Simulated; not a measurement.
# Pt4Er2, PBE: a self-consistent calculation at fixed positions

Program: an electronic-structure code (development build), plane waves with its own PAW datasets. The cell is a known structure type with other elements put in, then strained and with its atoms displaced. It was generated, and needn't be a real material.

## Input

Lengths are in Å, energies in eV and positions fractional. Keys for the starting density, mixing and convergence are left out.

```yaml
crystal:
  lattice:
    - [-0.07904, 3.794735, 3.702919]
    - [3.634302, 0.045981, 3.577898]
    - [3.68785, 3.723261, -0.007566]
  atoms:
    - { symbol: Pt, position: [0.629699, 0.629525, 0.620964] }
    - { symbol: Pt, position: [0.126568, 0.622394, 0.634793] }
    - { symbol: Pt, position: [0.621819, 0.636745, 0.118226] }
    - { symbol: Pt, position: [0.623378, 0.11333, 0.632801] }
    - { symbol: Er, position: [0.005431, 0.993286, 0.997911] }
    - { symbol: Er, position: [0.245723, 0.257541, 0.246809] }
kpoints:
  mp_grid: { grid: [4, 4, 4], shift: [0.0, 0.0, 0.5] }
magnetization:
  spin_polarized: false
scf:
  occupations: { method: fermi_dirac }
  lower_state_search: "off"
hamiltonian:
  pseudopotentials: { kind: paw }
  xc: pbe
basis:
  ecutwfc: 420
```

## Result

- Free energy: -74269.4076 eV per cell, -12378.2346 eV per atom (its zero depends on the PAW datasets)
- Energy extrapolated to zero smearing: -74268.8445 eV per cell
- Valence electrons: 116
- k-points at the start of the run: 32
- Spin: not polarised

Electrons near each atom are the smooth valence density's integral over a sphere (radii in Å: Pt 1.40, Er 1.40). The spheres may overlap, only waves up to 11 Å⁻¹ are summed, and the values aren't ionic charges.

| Atom | Electrons |
|---|---|
| Pt 1 | 17.40 |
| Pt 2 | 17.33 |
| Pt 3 | 17.38 |
| Pt 4 | 17.44 |
| Er 5 | 20.19 |
| Er 6 | 20.18 |

Long-wave Fourier components of the smooth valence density, as its integral over the cell times exp(-iG·r), in electrons:

| h k l | d, Å | Re | Im |
|---|---|---|---|
| 1 0 0 | 4.371 | -1.83 | 1.49 |
| 0 0 1 | 4.260 | -0.51 | 3.60 |
| 1 1 1 | 4.247 | -2.10 | -1.73 |
| 0 1 0 | 4.176 | -1.37 | 4.36 |
| 1 0 1 | 3.735 | -0.42 | -1.18 |
| 0 1 1 | 3.699 | -0.54 | 1.35 |
| 1 1 0 | 3.641 | -2.55 | 0.47 |
| 2 1 1 | 2.649 | 26.6 | 1.91 |
| 1 0 -1 | 2.643 | 26.5 | -0.78 |
| 1 -1 0 | 2.636 | 26.3 | 1.70 |
| 1 1 2 | 2.620 | 26.2 | -0.75 |
| 0 1 -1 | 2.567 | 25.9 | -0.33 |
| 1 2 1 | 2.549 | 25.7 | -1.35 |
| 2 0 1 | 2.276 | 23.2 | 20.9 |

This state isn't known to be the ground state.
